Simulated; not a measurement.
# C2Cl6F6Ga2, r2SCAN: a self-consistent calculation at fixed positions

Program: an electronic-structure code (development build), plane waves with its own PAW datasets. The cell is a known structure type with other elements put in, at an estimated volume. It was generated, and needn't be a real material.

## Input

Lengths are in Å, energies in eV and positions fractional. Keys for the starting density, mixing and convergence are left out.

```yaml
crystal:
  lattice:
    - [5.934944, 4.782513, 0.0]
    - [5.934944, -4.782513, 0.0]
    - [0.301233, 0.0, -6.340644]
  atoms:
    - { symbol: C, position: [0.3542, 0.3542, 0.2408] }
    - { symbol: C, position: [0.6458, 0.6458, 0.7592] }
    - { symbol: Cl, position: [0.3005, 0.9488, 0.19383] }
    - { symbol: Cl, position: [0.0512, 0.6995, 0.80617] }
    - { symbol: Cl, position: [0.6995, 0.0512, 0.80617] }
    - { symbol: Cl, position: [0.9488, 0.3005, 0.19383] }
    - { symbol: F, position: [0.37036, 0.37036, 0.0265] }
    - { symbol: F, position: [0.62964, 0.62964, 0.9735] }
    - { symbol: Cl, position: [0.17275, 0.17275, 0.6389] }
    - { symbol: Cl, position: [0.82725, 0.82725, 0.3611] }
    - { symbol: Ga, position: [0.19175, 0.19175, 0.31805] }
    - { symbol: Ga, position: [0.80825, 0.80825, 0.68195] }
    - { symbol: F, position: [0.52016, 0.29056, 0.3157] }
    - { symbol: F, position: [0.70944, 0.47984, 0.6843] }
    - { symbol: F, position: [0.47984, 0.70944, 0.6843] }
    - { symbol: F, position: [0.29056, 0.52016, 0.3157] }
kpoints:
  mp_grid: { grid: [3, 3, 3], shift: [0.5, 0.5, 0.0] }
magnetization:
  spin_polarized: false
scf:
  occupations: { method: fermi_dirac }
  lower_state_search: "off"
hamiltonian:
  pseudopotentials: { kind: paw }
  xc: r2scan
basis:
  ecutwfc: 500
```

## Result

- Free energy: -19444.5562 eV per cell, -1215.2848 eV per atom (its zero depends on the PAW datasets)
- Energy extrapolated to zero smearing: -19444.3777 eV per cell
- Valence electrons: 118
- k-points at the start of the run: 10
- Spin: not polarised

Electrons near each atom are the smooth valence density's integral over a sphere (radii in Å: C 1.06, Cl 1.28, F 0.96, Ga 1.40). The spheres may overlap, only waves up to 11 Å⁻¹ are summed, and the values aren't ionic charges.

| Atom | Electrons |
|---|---|
| C 1 | 5.36 |
| C 2 | 5.36 |
| Cl 3 | 6.28 |
| Cl 4 | 6.28 |
| Cl 5 | 6.28 |
| Cl 6 | 6.28 |
| F 7 | 6.83 |
| F 8 | 6.83 |
| Cl 9 | 6.28 |
| Cl 10 | 6.28 |
| Ga 11 | 13.26 |
| Ga 12 | 13.26 |
| F 13 | 6.84 |
| F 14 | 6.84 |
| F 15 | 6.84 |
| F 16 | 6.84 |

Long-wave Fourier components of the smooth valence density, as its integral over the cell times exp(-iG·r), in electrons:

| h k l | d, Å | Re | Im |
|---|---|---|---|
| 0 1 0 | 7.444 | -7.68 | 0.00 |
| 1 0 0 | 7.444 | -7.68 | 0.00 |
| 0 0 1 | 6.341 | -6.27 | 0.00 |
| 1 1 0 | 5.928 | -16.3 | 0.00 |
| 0 1 1 | 4.900 | -40.1 | 0.00 |
| 1 0 1 | 4.900 | -40.1 | 0.00 |
| 1 -1 0 | 4.782 | 41.2 | 0.00 |
| 0 1 -1 | 4.758 | 26.9 | 0.00 |
| 1 0 -1 | 4.758 | 26.9 | 0.00 |
| 1 1 1 | 4.437 | 8.61 | 0.00 |
| 1 1 -1 | 4.231 | 2.54 | 0.00 |
| 1 -1 1 | 3.818 | -7.12 | 0.00 |
| 1 -1 -1 | 3.818 | -7.12 | 0.00 |
| 0 2 0 | 3.722 | -20.7 | 0.00 |

This state isn't known to be the ground state.
